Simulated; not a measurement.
# Al8Hg4Se16Pb, LDA: a self-consistent calculation at fixed positions

Program: an electronic-structure code (development build), plane waves with its own PAW datasets. The cell is a crystal's, with a point defect. It was generated, and needn't be a real material.

## Input

Lengths are in Å, energies in eV and positions fractional. Keys for the starting density, mixing and convergence are left out.

```yaml
crystal:
  lattice:
    - [-2.988734, 2.903047, 5.424088]
    - [8.893819, 2.952098, 5.359548]
    - [3.037786, 8.99347, -5.549132]
  atoms:
    - { symbol: Al, position: [0.940301, 0.126368, 0.605027] }
    - { symbol: Al, position: [0.513993, 0.602537, 0.607869] }
    - { symbol: Al, position: [0.510808, 0.106425, 0.122666] }
    - { symbol: Al, position: [0.024049, 0.641629, 0.10552] }
    - { symbol: Hg, position: [0.01105, 0.024097, 0.005171] }
    - { symbol: Hg, position: [0.525936, 0.50758, 0.031384] }
    - { symbol: Hg, position: [0.479417, 0.02367, 0.49495] }
    - { symbol: Hg, position: [0.985874, 0.497814, 0.478319] }
    - { symbol: Se, position: [0.156299, 0.175244, 0.048402] }
    - { symbol: Se, position: [0.61539, 0.705733, 0.095317] }
    - { symbol: Se, position: [0.672986, 0.196157, 0.59766] }
    - { symbol: Se, position: [0.146017, 0.68302, 0.559116] }
    - { symbol: Se, position: [0.120234, 0.0485, 0.432904] }
    - { symbol: Se, position: [0.594475, 0.568159, 0.433406] }
    - { symbol: Se, position: [0.653018, 0.072722, 0.952163] }
    - { symbol: Se, position: [0.108264, 0.531736, 0.92449] }
    - { symbol: Se, position: [0.601294, 0.444818, 0.783935] }
    - { symbol: Se, position: [0.11867, 0.930351, 0.793071] }
    - { symbol: Se, position: [0.172985, 0.436914, 0.309441] }
    - { symbol: Se, position: [0.627112, 0.924515, 0.318275] }
    - { symbol: Se, position: [0.178772, 0.288557, 0.705031] }
    - { symbol: Se, position: [0.621384, 0.839161, 0.704553] }
    - { symbol: Se, position: [0.627353, 0.286187, 0.202901] }
    - { symbol: Se, position: [0.146895, 0.771907, 0.224318] }
    - { symbol: Al, position: [0.977501, 0.247138, 0.23898] }
    - { symbol: Al, position: [0.455384, 0.724896, 0.26435] }
    - { symbol: Al, position: [0.546132, 0.236568, 0.760604] }
    - { symbol: Al, position: [0.057994, 0.739573, 0.771151] }
    - { symbol: Pb, position: [0.70933, 0.22518, 0.021219] }
kpoints:
  mp_grid: { grid: [3, 2, 2], shift: [0.5, 0.5, 0.0] }
magnetization:
  spin_polarized: false
scf:
  occupations: { method: fermi_dirac, width: 0.0623 }
  lower_state_search: "off"
hamiltonian:
  pseudopotentials: { kind: paw }
  xc: lda
total_charge: -1
basis:
  ecutwfc: 420
```

## Result

- Free energy: -155913.5907 eV per cell, -5376.3307 eV per atom (its zero depends on the PAW datasets)
- Energy extrapolated to zero smearing: -155913.5358 eV per cell
- Valence electrons: 375
- k-points at the start of the run: 6
- Spin: not polarised

Electrons near each atom are the smooth valence density's integral over a sphere (radii in Å: Al 1.40, Hg 1.40, Se 1.40, Pb 1.40). The spheres may overlap, only waves up to 11 Å⁻¹ are summed, and the values aren't ionic charges.

| Atom | Electrons |
|---|---|
| Al 1 | 2.87 |
| Al 2 | 2.43 |
| Al 3 | 2.68 |
| Al 4 | 1.96 |
| Hg 5 | 19.09 |
| Hg 6 | 18.64 |
| Hg 7 | 18.70 |
| Hg 8 | 18.62 |
| Se 9 | 15.57 |
| Se 10 | 15.10 |
| Se 11 | 15.54 |
| Se 12 | 15.02 |
| Se 13 | 15.06 |
| Se 14 | 15.36 |
| Se 15 | 16.10 |
| Se 16 | 14.91 |
| Se 17 | 15.20 |
| Se 18 | 15.11 |
| Se 19 | 14.93 |
| Se 20 | 14.96 |
| Se 21 | 14.95 |
| Se 22 | 14.85 |
| Se 23 | 15.39 |
| Se 24 | 15.32 |
| Al 25 | 1.99 |
| Al 26 | 2.82 |
| Al 27 | 2.49 |
| Al 28 | 2.08 |
| Pb 29 | 13.24 |

Long-wave Fourier components of the smooth valence density, as its integral over the cell times exp(-iG·r), in electrons:

| h k l | d, Å | Re | Im |
|---|---|---|---|
| 0 0 1 | 10.531 | 7.42 | -7.96 |
| 0 1 0 | 10.380 | 4.50 | -18.5 |
| 0 1 1 | 8.440 | 14.0 | -12.0 |
| 0 1 -1 | 6.658 | -4.74 | -26.6 |
| 1 0 0 | 6.611 | -12.2 | 4.60 |
| 1 0 -1 | 6.220 | -0.54 | 9.58 |
| 1 1 0 | 6.133 | 18.9 | 7.96 |
| 1 1 -1 | 5.438 | 57.7 | 1.00 |
| 0 0 2 | 5.265 | 48.0 | -8.38 |
| 1 -1 -1 | 5.238 | 41.6 | -1.63 |
| 0 1 2 | 5.211 | -1.19 | -21.0 |
| 0 2 0 | 5.190 | 44.1 | -24.2 |
| 1 1 1 | 5.172 | 49.2 | 4.53 |
| 0 2 1 | 5.156 | -23.6 | -5.63 |

This state isn't known to be the ground state.
